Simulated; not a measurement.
# I4Re2, r2SCAN: a self-consistent calculation at fixed positions

Program: an electronic-structure code (development build), plane waves with its own PAW datasets. The cell is a known structure type with other elements put in, at an estimated volume. It was generated, and needn't be a real material.

## Input

Lengths are in Å, energies in eV and positions fractional. Keys for the starting density, mixing and convergence are left out.

```yaml
crystal:
  lattice:
    - [0.0, 0.0, 6.102919]
    - [6.092807, 0.0, 0.0]
    - [3.046403, 5.721676, -3.05146]
  atoms:
    - { symbol: I, position: [0.11811, 0.1032, 0.23622] }
    - { symbol: I, position: [0.88189, 0.8968, 0.76378] }
    - { symbol: I, position: [0.38189, 0.33942, 0.76378] }
    - { symbol: I, position: [0.61811, 0.66058, 0.23622] }
    - { symbol: Re, position: [0.25, 0.0, 0.0] }
    - { symbol: Re, position: [0.75, 0.0, 0.0] }
kpoints:
  mp_grid: { grid: [4, 4, 3], shift: [0.5, 0.0, 0.0] }
magnetization:
  spin_polarized: false
scf:
  occupations: { method: fermi_dirac, width: 0.1012 }
  lower_state_search: "off"
hamiltonian:
  pseudopotentials: { kind: paw }
  xc: r2scan
basis:
  ecutwfc: 500
```

## Result

- Free energy: -51868.3498 eV per cell, -8644.7250 eV per atom (its zero depends on the PAW datasets)
- Energy extrapolated to zero smearing: -51868.2750 eV per cell
- Valence electrons: 98
- k-points at the start of the run: 24
- Spin: not polarised

Electrons near each atom are the smooth valence density's integral over a sphere (radii in Å: I 1.40, Re 1.40). The spheres may overlap, only waves up to 11 Å⁻¹ are summed, and the values aren't ionic charges.

| Atom | Electrons |
|---|---|
| I 1 | 15.35 |
| I 2 | 15.35 |
| I 3 | 15.35 |
| I 4 | 15.35 |
| Re 5 | 14.14 |
| Re 6 | 14.14 |

Long-wave Fourier components of the smooth valence density, as its integral over the cell times exp(-iG·r), in electrons:

| h k l | d, Å | Re | Im |
|---|---|---|---|
| 0 0 1 | 5.722 | 30.1 | 0.00 |
| 0 1 0 | 5.378 | 32.0 | 0.00 |
| 0 1 1 | 5.378 | 32.0 | 0.00 |
| 1 1 -1 | 3.443 | 43.9 | 0.00 |
| 1 -1 0 | 3.443 | 43.9 | 0.00 |
| 1 1 1 | 3.443 | -43.9 | 0.00 |
| 1 -1 -2 | 3.443 | -43.9 | 0.00 |
| 0 1 -1 | 3.233 | 13.0 | 0.00 |
| 0 1 2 | 3.233 | 13.0 | 0.00 |
| 2 0 -1 | 3.051 | 23.9 | 0.00 |
| 0 2 1 | 3.046 | -21.3 | 0.00 |
| 0 0 2 | 2.861 | -22.4 | 0.00 |
| 2 0 0 | 2.692 | -11.5 | 0.00 |
| 2 0 -2 | 2.692 | -11.5 | 0.00 |

This state isn't known to be the ground state.
